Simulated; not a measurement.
# F6KVCs2, r2SCAN: a self-consistent calculation at fixed positions

Program: an electronic-structure code (development build), plane waves with its own PAW datasets. The cell is a slab in vacuum. It was generated, and needn't be a real material.

## Input

Lengths are in Å, energies in eV and positions fractional. Keys for the starting density, mixing and convergence are left out.

```yaml
crystal:
  lattice:
    - [6.350797, 0.0, 0.0]
    - [3.086203, -5.624466, 0.0]
    - [0.0, 0.0, 20.95625589]
  atoms:
    - { symbol: F, position: [0.976998, 0.419645, 0.52357061] }
    - { symbol: F, position: [0.262467, 0.269534, 0.41556923] }
    - { symbol: F, position: [0.286901, 0.83148, 0.40857028] }
    - { symbol: F, position: [0.960741, 0.009126, 0.52010213] }
    - { symbol: F, position: [0.384308, 0.016367, 0.52216145] }
    - { symbol: F, position: [0.803674, 0.284709, 0.4171742] }
    - { symbol: K, position: [0.768753, 0.808076, 0.5943932] }
    - { symbol: V, position: [0.083293, 0.152482, 0.4560895] }
    - { symbol: Cs, position: [0.441119, 0.441539, 0.52010289] }
    - { symbol: Cs, position: [0.787608, 0.772895, 0.40560681] }
kpoints:
  mp_grid: { grid: [3, 3, 1], shift: [0.5, 0.5, 0.0] }
magnetization:
  spin_polarized: false
scf:
  occupations: { method: gaussian, width: 0.2051 }
  lower_state_search: "off"
hamiltonian:
  pseudopotentials: { kind: paw }
  xc: r2scan
efield:
  axis: 3
  dipole_correction: true
basis:
  ecutwfc: 500
```

## Result

- Free energy: -20700.5731 eV per cell, -2070.0573 eV per atom (its zero depends on the PAW datasets)
- Energy extrapolated to zero smearing: -20700.4360 eV per cell
- Valence electrons: 82
- k-points at the start of the run: 5
- Spin: not polarised

Electrons near each atom are the smooth valence density's integral over a sphere (radii in Å: F 0.96, K 1.40, V 1.40, Cs 1.40). The spheres may overlap, only waves up to 11 Å⁻¹ are summed, and the values aren't ionic charges.

| Atom | Electrons |
|---|---|
| F 1 | 6.72 |
| F 2 | 6.74 |
| F 3 | 6.69 |
| F 4 | 6.73 |
| F 5 | 6.71 |
| F 6 | 6.77 |
| K 7 | 7.81 |
| V 8 | 12.95 |
| Cs 9 | 6.69 |
| Cs 10 | 6.68 |

Long-wave Fourier components of the smooth valence density, as its integral over the cell times exp(-iG·r), in electrons:

| h k l | d, Å | Re | Im |
|---|---|---|---|
| 0 0 1 | 20.956 | -74.3 | -10.3 |
| 0 0 2 | 10.478 | 54.4 | 17.0 |
| 0 0 3 | 6.985 | -29.2 | -17.4 |
| 0 1 0 | 5.625 | 12.4 | -9.82 |
| 1 0 0 | 5.568 | 14.1 | -3.42 |
| 1 1 0 | 5.493 | -6.64 | -14.5 |
| 0 1 1 | 5.432 | -16.5 | 9.54 |
| 0 1 -1 | 5.432 | -6.20 | 12.0 |
| 1 0 1 | 5.381 | -18.7 | 1.85 |
| 1 0 -1 | 5.381 | -7.96 | 6.67 |
| 1 1 1 | 5.313 | -1.26 | 11.0 |
| 1 1 -1 | 5.313 | 11.7 | 16.9 |
| 0 0 4 | 5.239 | 6.62 | 11.5 |
| 0 1 2 | 4.956 | 17.8 | -10.5 |

This state isn't known to be the ground state.
